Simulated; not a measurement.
# CaS, PBEsol: a self-consistent calculation at fixed positions

Program: an electronic-structure code (development build), plane waves with its own PAW datasets. The cell is a known structure type with other elements put in, at an estimated volume. It was generated, and needn't be a real material.

## Input

Lengths are in Å, energies in eV and positions fractional. Keys for the starting density, mixing and convergence are left out.

```yaml
crystal:
  lattice:
    - [0.0, 2.839123, 2.839123]
    - [2.839123, 0.0, 2.839123]
    - [2.839123, 2.839123, 0.0]
  atoms:
    - { symbol: Ca, position: [0.0, 0.0, 0.0] }
    - { symbol: S, position: [0.5, 0.5, 0.5] }
kpoints:
  mp_grid: { grid: [6, 6, 6], shift: [0.0, 0.0, 0.0] }
magnetization:
  spin_polarized: false
scf:
  occupations: { method: fermi_dirac, width: 0.0158 }
  lower_state_search: "off"
hamiltonian:
  pseudopotentials: { kind: paw }
  xc: pbesol
basis:
  ecutwfc: 420
```

## Result

- Free energy: -2683.0484 eV per cell, -1341.5242 eV per atom (its zero depends on the PAW datasets)
- Energy extrapolated to zero smearing: -2683.0484 eV per cell
- Valence electrons: 16
- k-points at the start of the run: 16
- Spin: not polarised

Electrons near each atom are the smooth valence density's integral over a sphere (radii in Å: Ca 1.40, S 1.32). The spheres may overlap, only waves up to 11 Å⁻¹ are summed, and the values aren't ionic charges.

| Atom | Electrons |
|---|---|
| Ca 1 | 8.48 |
| S 2 | 5.38 |

Long-wave Fourier components of the smooth valence density, as its integral over the cell times exp(-iG·r), in electrons:

| h k l | d, Å | Re | Im |
|---|---|---|---|
| 0 0 1 | 3.278 | 2.91 | 0.00 |
| 0 1 0 | 3.278 | 2.91 | 0.00 |
| 1 0 0 | 3.278 | 2.91 | 0.00 |
| 1 1 1 | 3.278 | 2.91 | 0.00 |
| 0 1 1 | 2.839 | 7.78 | 0.00 |
| 1 0 1 | 2.839 | 7.78 | 0.00 |
| 1 1 0 | 2.839 | 7.78 | 0.00 |
| 0 1 -1 | 2.008 | 4.38 | 0.00 |
| 1 0 -1 | 2.008 | 4.38 | 0.00 |
| 1 1 2 | 2.008 | 4.38 | 0.00 |
| 1 2 1 | 2.008 | 4.38 | 0.00 |
| 1 -1 0 | 2.008 | 4.38 | 0.00 |
| 2 1 1 | 2.008 | 4.38 | 0.00 |
| 0 1 2 | 1.712 | 2.51 | 0.00 |

This state isn't known to be the ground state.
